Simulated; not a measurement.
# GeSrP2O8, BLYP with spin-orbit coupling: a self-consistent calculation at fixed positions

Program: an electronic-structure code (development build), plane waves with its own PAW datasets. The cell matches entry 1563127 of the Crystallography Open Database, at 0.996 times its volume per atom.

## Input

Lengths are in Å, energies in eV and positions fractional. Keys for the starting density, mixing and convergence are left out.

```yaml
crystal:
  lattice:
    - [3.929729, 2.532964, 0.0]
    - [3.929729, -2.532964, 0.0]
    - [0.520705, 0.0, -7.328737]
  atoms:
    - { symbol: Ge, position: [0.0, 0.0, 0.0] }
    - { symbol: Sr, position: [0.0, 0.0, 0.5] }
    - { symbol: P, position: [0.3665, 0.3665, 0.794] }
    - { symbol: P, position: [0.6335, 0.6335, 0.206] }
    - { symbol: O, position: [0.232, 0.232, 0.9533] }
    - { symbol: O, position: [0.768, 0.768, 0.0467] }
    - { symbol: O, position: [0.3095, 0.3095, 0.6023] }
    - { symbol: O, position: [0.6905, 0.6905, 0.3977] }
    - { symbol: O, position: [0.7283, 0.2341, 0.8132] }
    - { symbol: O, position: [0.7659, 0.2717, 0.1868] }
    - { symbol: O, position: [0.2717, 0.7659, 0.1868] }
    - { symbol: O, position: [0.2341, 0.7283, 0.8132] }
kpoints:
  mp_grid: { grid: [4, 4, 3], shift: [0.0, 0.0, 0.5] }
magnetization:
  noncollinear: true
  spin_orbit: true
scf:
  occupations: { method: fermi_dirac }
hamiltonian:
  pseudopotentials: { kind: paw_fr }
  xc: blyp
basis:
  ecutwfc: 420
```

## Result

- Free energy: -13944.4559 eV per cell, -1162.0380 eV per atom (its zero depends on the PAW datasets)
- Energy extrapolated to zero smearing: -13944.4559 eV per cell
- Valence electrons: 82
- k-points at the start of the run: 17
- Spin: spinor wavefunctions, with every site's spin moment under 0.01 μB

Electrons near each atom are the smooth valence density's integral over a sphere (radii in Å: Ge 1.40, Sr 1.40, P 1.39, O 0.95). The spheres may overlap, only waves up to 11 Å⁻¹ are summed, and the values aren't ionic charges.

| Atom | Electrons |
|---|---|
| Ge 1 | 14.57 |
| Sr 2 | 7.98 |
| P 3 | 9.88 |
| P 4 | 9.88 |
| O 5 | 6.01 |
| O 6 | 6.01 |
| O 7 | 5.91 |
| O 8 | 5.91 |
| O 9 | 5.97 |
| O 10 | 5.97 |
| O 11 | 5.97 |
| O 12 | 5.97 |

Long-wave Fourier components of the smooth valence density, as the integral over the cell of the density times exp(-iG·r), in electrons:

| h k l | d, Å | Re | Im |
|---|---|---|---|
| 0 0 1 | 7.329 | 17.2 | 0.00 |
| 0 1 0 | 4.255 | 10.8 | 0.00 |
| 1 0 0 | 4.255 | 10.8 | 0.00 |
| 1 1 0 | 3.920 | 18.4 | 0.00 |
| 0 1 1 | 3.743 | 19.6 | 0.00 |
| 1 0 1 | 3.743 | 19.6 | 0.00 |
| 0 0 2 | 3.664 | 9.50 | 0.00 |
| 0 1 -1 | 3.620 | -3.76 | 0.00 |
| 1 0 -1 | 3.620 | -3.76 | 0.00 |
| 1 1 1 | 3.563 | -3.01 | 0.00 |
| 1 1 -1 | 3.359 | 19.5 | 0.00 |
| 0 1 2 | 2.831 | 13.0 | 0.00 |
| 1 0 2 | 2.831 | 13.0 | 0.00 |
| 1 1 2 | 2.777 | -4.49 | 0.00 |

This state isn't known to be the ground state.
